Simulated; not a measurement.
# In2Li2, r2SCAN: a self-consistent calculation at fixed positions

Program: an electronic-structure code (development build), plane waves with its own PAW datasets. The cell is a crystal's, with a point defect. It was generated, and needn't be a real material.

## Input

Lengths are in Å, energies in eV and positions fractional. Keys for the starting density, mixing and convergence are left out.

```yaml
crystal:
  lattice:
    - [-0.151995, 3.435775, 3.363571]
    - [3.271411, -0.079173, 3.290749]
    - [3.258415, 3.349956, -0.066176]
  atoms:
    - { symbol: In, position: [0.014474, 0.034363, 0.923587] }
    - { symbol: Li, position: [0.332706, 0.185964, 0.287891] }
    - { symbol: In, position: [0.495294, 0.514466, 0.496314] }
    - { symbol: Li, position: [0.685566, 0.803041, 0.721093] }
kpoints:
  mp_grid: { grid: [5, 5, 5], shift: [0.5, 0.0, 0.5] }
magnetization:
  spin_polarized: false
scf:
  occupations: { method: gaussian, width: 0.1002 }
  lower_state_search: "off"
hamiltonian:
  pseudopotentials: { kind: paw }
  xc: r2scan
basis:
  ecutwfc: 500
```

## Result

- Free energy: -11634.8065 eV per cell, -2908.7016 eV per atom (its zero depends on the PAW datasets)
- Energy extrapolated to zero smearing: -11634.8041 eV per cell
- Valence electrons: 32
- k-points at the start of the run: 63
- Spin: not polarised

Electrons near each atom are the smooth valence density's integral over a sphere (radii in Å: In 1.40, Li 1.40). The spheres may overlap, only waves up to 11 Å⁻¹ are summed, and the values aren't ionic charges.

| Atom | Electrons |
|---|---|
| In 1 | 11.46 |
| Li 2 | 2.89 |
| In 3 | 11.48 |
| Li 4 | 2.80 |

Long-wave Fourier components of the smooth valence density, as its integral over the cell times exp(-iG·r), in electrons:

| h k l | d, Å | Re | Im |
|---|---|---|---|
| 1 0 0 | 4.019 | -2.03 | -1.01 |
| 0 1 0 | 3.903 | 1.40 | -1.08 |
| 0 0 1 | 3.887 | -1.95 | 4.04 |
| 1 1 1 | 3.784 | 1.16 | 1.83 |
| 1 0 1 | 3.429 | 13.1 | 3.93 |
| 1 1 0 | 3.358 | 12.3 | -2.94 |
| 0 1 1 | 3.336 | 12.3 | 1.59 |
| 1 -1 0 | 2.451 | 14.3 | 1.29 |
| 1 0 -1 | 2.417 | 14.2 | -3.28 |
| 2 1 1 | 2.400 | 14.2 | 0.18 |
| 0 1 -1 | 2.399 | 13.2 | -4.36 |
| 1 1 2 | 2.335 | 13.1 | 3.23 |
| 1 2 1 | 2.319 | 14.6 | -1.03 |
| 2 0 1 | 2.096 | 2.52 | 0.64 |

This state isn't known to be the ground state.
